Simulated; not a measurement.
# PrSi2Os2, RPBE: a self-consistent calculation at fixed positions

Program: an electronic-structure code (development build), plane waves with its own PAW datasets. The cell matches entry 1533059 of the Crystallography Open Database, at 1.046 times its volume per atom.

## Input

Lengths are in Å, energies in eV and positions fractional. Keys for the starting density, mixing and convergence are left out.

```yaml
crystal:
  lattice:
    - [-2.1153026, 2.1153026, 5.02509982]
    - [2.1153026, -2.1153026, 5.02509982]
    - [2.1153026, 2.1153026, -5.02509982]
  symmetry: { detect: false, time_reversal: true }
  atoms:
    - { symbol: Pr, position: [0.0, 0.0, 0.0], spin: -2.0 }
    - { symbol: Si, position: [0.3697, 0.3697, 0.0] }
    - { symbol: Si, position: [0.6303, 0.6303, 0.0] }
    - { symbol: Os, position: [0.75, 0.25, 0.5], spin: 2.0 }
    - { symbol: Os, position: [0.25, 0.75, 0.5], spin: 2.0 }
kpoints:
  mp_grid: { grid: [5, 5, 6], shift: [0.5, 0.5, 0.5] }
magnetization:
  spin_polarized: true
scf:
  occupations: { method: fermi_dirac, width: 0.0816 }
  lower_state_search: "off"
hamiltonian:
  pseudopotentials: { kind: paw }
  xc: rpbe
basis:
  ecutwfc: 420
```

## Result

- Free energy: -31021.2086 eV per cell, -6204.2417 eV per atom (its zero depends on the PAW datasets)
- Energy extrapolated to zero smearing: -31021.1420 eV per cell
- Valence electrons: 53
- k-points at the start of the run: 75
- Spin: collinear
- Total spin moment of the cell: about -2.1 μB

Electrons near each atom are the smooth valence density's integral over a sphere (radii in Å: Pr 1.40, Si 1.40, Os 1.40). The spheres may overlap, only waves up to 11 Å⁻¹ are summed, and the values aren't ionic charges. The spin moments are the program's own, from other spheres that don't overlap.

| Atom | Electrons | Spin moment, μB |
|---|---|---|
| Pr 1 | 10.41 | -2.05 |
| Si 2 | 3.91 | 0.00 |
| Si 3 | 3.91 | 0.00 |
| Os 4 | 15.01 | 0.07 |
| Os 5 | 15.01 | 0.07 |

Long-wave Fourier components of the smooth valence density, as its integral over the cell times exp(-iG·r), in electrons:

| h k l | d, Å | Re | Im |
|---|---|---|---|
| 1 1 -1 | 5.025 | -17.0 | 0.00 |
| 0 1 0 | 3.899 | 5.05 | 0.00 |
| 0 1 -1 | 3.899 | 5.05 | 0.00 |
| 1 0 0 | 3.899 | 5.05 | 0.00 |
| 1 0 -1 | 3.899 | 5.05 | 0.00 |
| 0 0 1 | 2.991 | -10.4 | 0.00 |
| 1 -1 0 | 2.991 | -10.4 | 0.00 |
| 1 2 -2 | 2.626 | 5.60 | 0.00 |
| 1 2 -1 | 2.626 | 5.60 | 0.00 |
| 2 1 -2 | 2.626 | 5.60 | 0.00 |
| 2 1 -1 | 2.626 | 5.60 | 0.00 |
| 0 2 -1 | 2.571 | 19.4 | 0.00 |
| 1 1 0 | 2.571 | 19.4 | 0.00 |
| 1 1 -2 | 2.571 | 19.4 | 0.00 |

This state isn't known to be the ground state. An open f shell has many self-consistent states, and a run often ends in a higher one.
